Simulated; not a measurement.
# NaPb3, r2SCAN: a self-consistent calculation at fixed positions

Program: an electronic-structure code (development build), plane waves with its own PAW datasets. The cell is disordered. It was generated, and needn't be a real material.

## Input

Lengths are in Å, energies in eV and positions fractional. Keys for the starting density, mixing and convergence are left out.

```yaml
crystal:
  lattice:
    - [4.714053, 0.838842, -1.268578]
    - [0.168428, 5.239263, -0.080755]
    - [0.268248, 0.720758, 4.847726]
  atoms:
    - { symbol: Na, position: [0.452339, 0.579127, 0.252254] }
    - { symbol: Pb, position: [0.55183, 0.038689, 0.800453] }
    - { symbol: Pb, position: [0.944448, 0.012251, 0.374167] }
    - { symbol: Pb, position: [0.986723, 0.434167, 0.773597] }
kpoints:
  mp_grid: { grid: [4, 4, 4], shift: [0.5, 0.0, 0.0] }
magnetization:
  spin_polarized: false
scf:
  occupations: { method: gaussian, width: 0.1259 }
  lower_state_search: "off"
hamiltonian:
  pseudopotentials: { kind: paw }
  xc: r2scan
basis:
  ecutwfc: 500
```

## Result

- Free energy: -37251.4176 eV per cell, -9312.8544 eV per atom (its zero depends on the PAW datasets)
- Energy extrapolated to zero smearing: -37251.4106 eV per cell
- Valence electrons: 51
- k-points at the start of the run: 32
- Spin: not polarised

Electrons near each atom are the smooth valence density's integral over a sphere (radii in Å: Na 1.40, Pb 1.40). The spheres may overlap, only waves up to 11 Å⁻¹ are summed, and the values aren't ionic charges.

| Atom | Electrons |
|---|---|
| Na 1 | 8.24 |
| Pb 2 | 12.06 |
| Pb 3 | 12.05 |
| Pb 4 | 12.04 |

Long-wave Fourier components of the smooth valence density, as the integral over the cell of the density times exp(-iG·r), in electrons:

| h k l | d, Å | Re | Im |
|---|---|---|---|
| 0 1 0 | 5.053 | 4.64 | -4.15 |
| 0 0 1 | 4.757 | -2.71 | 5.36 |
| 1 0 0 | 4.742 | 3.12 | 5.64 |
| 1 1 0 | 3.947 | -0.07 | 1.69 |
| 0 1 1 | 3.814 | 3.85 | -0.91 |
| 1 0 -1 | 3.777 | -3.90 | -2.63 |
| 0 1 -1 | 3.195 | -12.0 | -1.11 |
| 1 -1 0 | 3.115 | -3.33 | 11.1 |
| 1 1 -1 | 3.095 | -8.25 | 24.1 |
| 1 0 1 | 3.054 | -9.15 | 0.93 |
| 1 1 1 | 2.983 | -8.28 | -24.6 |
| 1 -1 -1 | 2.960 | -12.0 | 21.6 |
| 0 2 0 | 2.526 | 18.9 | -4.39 |
| 1 2 0 | 2.483 | 0.69 | 14.1 |

This state isn't known to be the ground state.
